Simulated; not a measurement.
# Ni2SrSb2, r2SCANh: a self-consistent calculation at fixed positions

Program: an electronic-structure code (development build), plane waves with its own PAW datasets. The cell is strained, with displaced atoms. It was generated, and needn't be a real material.

## Input

Lengths are in Å, energies in eV and positions fractional. Keys for the starting density, mixing and convergence are left out.

```yaml
crystal:
  lattice:
    - [0.076769, 4.558871, 0.012673]
    - [4.603831, 0.076769, -0.000937]
    - [2.341431, 2.302511, -5.403704]
  atoms:
    - { symbol: Ni, position: [0.768266, 0.281134, 0.480313] }
    - { symbol: Ni, position: [0.203147, 0.755114, 0.518266] }
    - { symbol: Sr, position: [0.983413, 0.021733, 0.007364] }
    - { symbol: Sb, position: [0.418266, 0.361789, 0.223107] }
    - { symbol: Sb, position: [0.610891, 0.633858, 0.761328] }
kpoints:
  mp_grid: { grid: [3, 3, 2], shift: [0, 0, 0] }
magnetization:
  spin_polarized: false
scf:
  occupations: { method: fermi_dirac }
hamiltonian:
  pseudopotentials: { kind: paw }
  xc: r2scanh
basis:
  ecutwfc: 500
```

## Result

The hybrid ran on the mesh above. Its free energy and density were then corrected to a 4×4×4 mesh, by adding the change that an r2SCAN run showed between the two meshes.

- Free energy: -28242.5409 eV per cell, -5648.5082 eV per atom (its zero depends on the PAW datasets)
- Valence electrons: 76
- k-points at the start of the run: 10
- Spin: not polarised

Electrons near each atom are the smooth valence density's integral over a sphere (radii in Å: Ni 1.38, Sr 1.40, Sb 1.40). The spheres may overlap, only waves up to 11 Å⁻¹ are summed, and the values aren't ionic charges.

| Atom | Electrons |
|---|---|
| Ni 1 | 17.40 |
| Ni 2 | 17.43 |
| Sr 3 | 8.00 |
| Sb 4 | 13.32 |
| Sb 5 | 13.31 |

Long-wave Fourier components of the smooth valence density, as the integral over the cell of the density times exp(-iG·r), in electrons:

| h k l | d, Å | Re | Im |
|---|---|---|---|
| 0 0 1 | 5.410 | -22.2 | -0.35 |
| 0 1 1 | 4.236 | -13.4 | -2.20 |
| 0 1 0 | 4.234 | -10.9 | -0.79 |
| 1 0 0 | 4.208 | -5.64 | 2.91 |
| 1 0 1 | 4.191 | -11.1 | 0.76 |
| 1 1 1 | 3.294 | -3.99 | -0.41 |
| 1 -1 0 | 3.185 | -4.69 | -6.42 |
| 0 1 2 | 2.839 | 16.0 | -0.56 |
| 0 1 -1 | 2.838 | 20.9 | -1.42 |
| 1 0 -1 | 2.836 | 3.53 | -1.19 |
| 1 0 2 | 2.820 | 14.5 | 0.04 |
| 1 1 0 | 2.818 | 31.6 | -0.88 |
| 1 1 2 | 2.809 | 32.8 | -0.88 |
| 1 -1 -1 | 2.750 | 34.7 | 5.30 |

This state isn't known to be the ground state. Spin polarisation was switched off, and a magnetic state may lie much lower.
